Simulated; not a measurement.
# Sn3Rh3Ho3, a composed functional: a self-consistent calculation at fixed positions

Program: an electronic-structure code (development build), plane waves with its own PAW datasets. The cell is strained, with displaced atoms. It was generated, and needn't be a real material.

## Input

Lengths are in Å, energies in eV and positions fractional. Keys for the starting density, mixing and convergence are left out.

```yaml
crystal:
  lattice:
    - [3.67374, 6.581813, -0.182264]
    - [-3.830371, 6.672243, -0.036635]
    - [-0.072786, -0.063166, 3.772562]
  atoms:
    - { symbol: Sn, position: [0.730204, 0.253591, 0.547548] }
    - { symbol: Sn, position: [0.263444, 0.968793, 0.527868] }
    - { symbol: Sn, position: [0.959954, 0.754294, 0.468696] }
    - { symbol: Rh, position: [0.010085, 0.981877, 0.053816] }
    - { symbol: Ho, position: [0.401115, 0.598564, 0.954648] }
    - { symbol: Ho, position: [0.589438, 0.030863, 0.975234] }
    - { symbol: Ho, position: [0.995524, 0.407119, 0.931699] }
    - { symbol: Rh, position: [0.332492, 0.34604, 0.492304] }
    - { symbol: Rh, position: [0.650626, 0.649987, 0.548545] }
kpoints:
  mp_grid: { grid: [3, 3, 5], shift: [0.0, 0.0, 0.0] }
magnetization:
  spin_polarized: false
scf:
  occupations: { method: gaussian, width: 0.0917 }
hamiltonian:
  pseudopotentials: { kind: paw }
  xc: { exchange: { rpw86: 0.86, rpbe: 0.14 }, correlation: pbe }
basis:
  ecutwfc: 420
```

## Result

- Free energy: -71659.2476 eV per cell, -7962.1386 eV per atom (its zero depends on the PAW datasets)
- Energy extrapolated to zero smearing: -71659.0808 eV per cell
- Valence electrons: 156
- k-points at the start of the run: 23
- Spin: not polarised

Electrons near each atom are the smooth valence density's integral over a sphere (radii in Å: Sn 1.40, Rh 1.40, Ho 1.40). The spheres may overlap, only waves up to 11 Å⁻¹ are summed, and the values aren't ionic charges.

| Atom | Electrons |
|---|---|
| Sn 1 | 12.47 |
| Sn 2 | 12.46 |
| Sn 3 | 12.43 |
| Rh 4 | 16.48 |
| Ho 5 | 19.14 |
| Ho 6 | 19.07 |
| Ho 7 | 19.04 |
| Rh 8 | 16.30 |
| Rh 9 | 16.37 |

Long-wave Fourier components of the smooth valence density, as its integral over the cell times exp(-iG·r), in electrons:

| h k l | d, Å | Re | Im |
|---|---|---|---|
| 1 1 0 | 6.623 | 4.44 | 3.19 |
| 0 1 0 | 6.596 | -2.98 | 0.85 |
| 1 0 0 | 6.457 | -4.38 | 0.75 |
| 1 2 0 | 3.847 | 15.3 | 19.5 |
| 0 0 1 | 3.769 | 3.31 | 14.9 |
| 2 1 0 | 3.764 | -0.26 | -12.9 |
| 1 -1 0 | 3.749 | 5.38 | 7.24 |
| 1 0 -1 | 3.329 | 9.61 | 5.45 |
| 1 1 -1 | 3.325 | -4.12 | 6.35 |
| 2 2 0 | 3.311 | 7.19 | -5.86 |
| 0 2 0 | 3.298 | 17.8 | 0.81 |
| 0 1 1 | 3.297 | 9.75 | -12.3 |
| 0 1 -1 | 3.248 | 4.55 | 8.26 |
| 1 1 1 | 3.229 | 13.4 | -1.82 |

A later search on this cell and these settings reached a state 1.6 meV per atom lower, so the state above isn't the ground state.
